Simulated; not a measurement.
# Pd3IrTm3Ge4, PBEsol: a self-consistent calculation at fixed positions

Program: an electronic-structure code (development build), plane waves with its own PAW datasets. The cell is a crystal's, with a point defect. It was generated, and needn't be a real material.

## Input

Lengths are in Å, energies in eV and positions fractional. Keys for the starting density, mixing and convergence are left out.

```yaml
crystal:
  lattice:
    - [0.037087, -0.002796, 4.1662]
    - [6.799549, -3.311787, 2.14734]
    - [6.831855, 3.451426, -2.0235]
  atoms:
    - { symbol: Pd, position: [0.692119, 0.960738, 0.376712] }
    - { symbol: Pd, position: [0.21837, 0.055662, 0.593934] }
    - { symbol: Pd, position: [0.29004, 0.37212, 0.001518] }
    - { symbol: Ir, position: [0.760771, 0.601533, 0.073036] }
    - { symbol: Tm, position: [0.466846, 0.369855, 0.33707] }
    - { symbol: Tm, position: [0.460841, 0.647479, 0.615377] }
    - { symbol: Tm, position: [0.042457, 0.988166, 0.980605] }
    - { symbol: Ge, position: [0.190597, 0.267744, 0.684466] }
    - { symbol: Ge, position: [0.757179, 0.719541, 0.290896] }
    - { symbol: Ge, position: [0.037866, 0.208397, 0.227644] }
    - { symbol: Ge, position: [0.980177, 0.798597, 0.77146] }
kpoints:
  mp_grid: { grid: [5, 3, 3], shift: [0.5, 0.0, 0.0] }
magnetization:
  spin_polarized: false
scf:
  occupations: { method: fermi_dirac }
  lower_state_search: "off"
hamiltonian:
  pseudopotentials: { kind: paw }
  xc: pbesol
basis:
  ecutwfc: 420
```

## Result

- Free energy: -87923.9632 eV per cell, -7993.0876 eV per atom (its zero depends on the PAW datasets)
- Energy extrapolated to zero smearing: -87923.3976 eV per cell
- Valence electrons: 196
- k-points at the start of the run: 23
- Spin: not polarised

Electrons near each atom are the smooth valence density's integral over a sphere (radii in Å: Pd 1.40, Ir 1.40, Tm 1.40, Ge 1.40). The spheres may overlap, only waves up to 11 Å⁻¹ are summed, and the values aren't ionic charges.

| Atom | Electrons |
|---|---|
| Pd 1 | 17.73 |
| Pd 2 | 17.90 |
| Pd 3 | 17.60 |
| Ir 4 | 16.23 |
| Tm 5 | 21.35 |
| Tm 6 | 20.96 |
| Tm 7 | 21.06 |
| Ge 8 | 13.43 |
| Ge 9 | 13.46 |
| Ge 10 | 13.70 |
| Ge 11 | 13.27 |

Long-wave Fourier components of the smooth valence density, as its integral over the cell times exp(-iG·r), in electrons:

| h k l | d, Å | Re | Im |
|---|---|---|---|
| 0 1 1 | 6.814 | -21.8 | 7.96 |
| 0 0 1 | 6.106 | -5.93 | -11.1 |
| 0 1 0 | 6.006 | 4.88 | -1.68 |
| 1 1 0 | 4.004 | -3.76 | -3.99 |
| 1 0 -1 | 3.964 | 0.85 | -12.5 |
| 0 1 2 | 3.807 | 12.4 | 13.4 |
| 0 2 1 | 3.735 | 24.3 | 8.35 |
| 1 1 -1 | 3.549 | -8.76 | -8.33 |
| 1 0 0 | 3.544 | 3.65 | -14.6 |
| 0 2 2 | 3.407 | 0.52 | 7.32 |
| 0 1 -1 | 3.380 | 8.96 | -11.4 |
| 1 1 1 | 3.178 | 13.3 | 17.1 |
| 1 2 0 | 3.154 | 11.6 | -1.95 |
| 1 0 -2 | 3.142 | 23.8 | -9.84 |

This state isn't known to be the ground state.
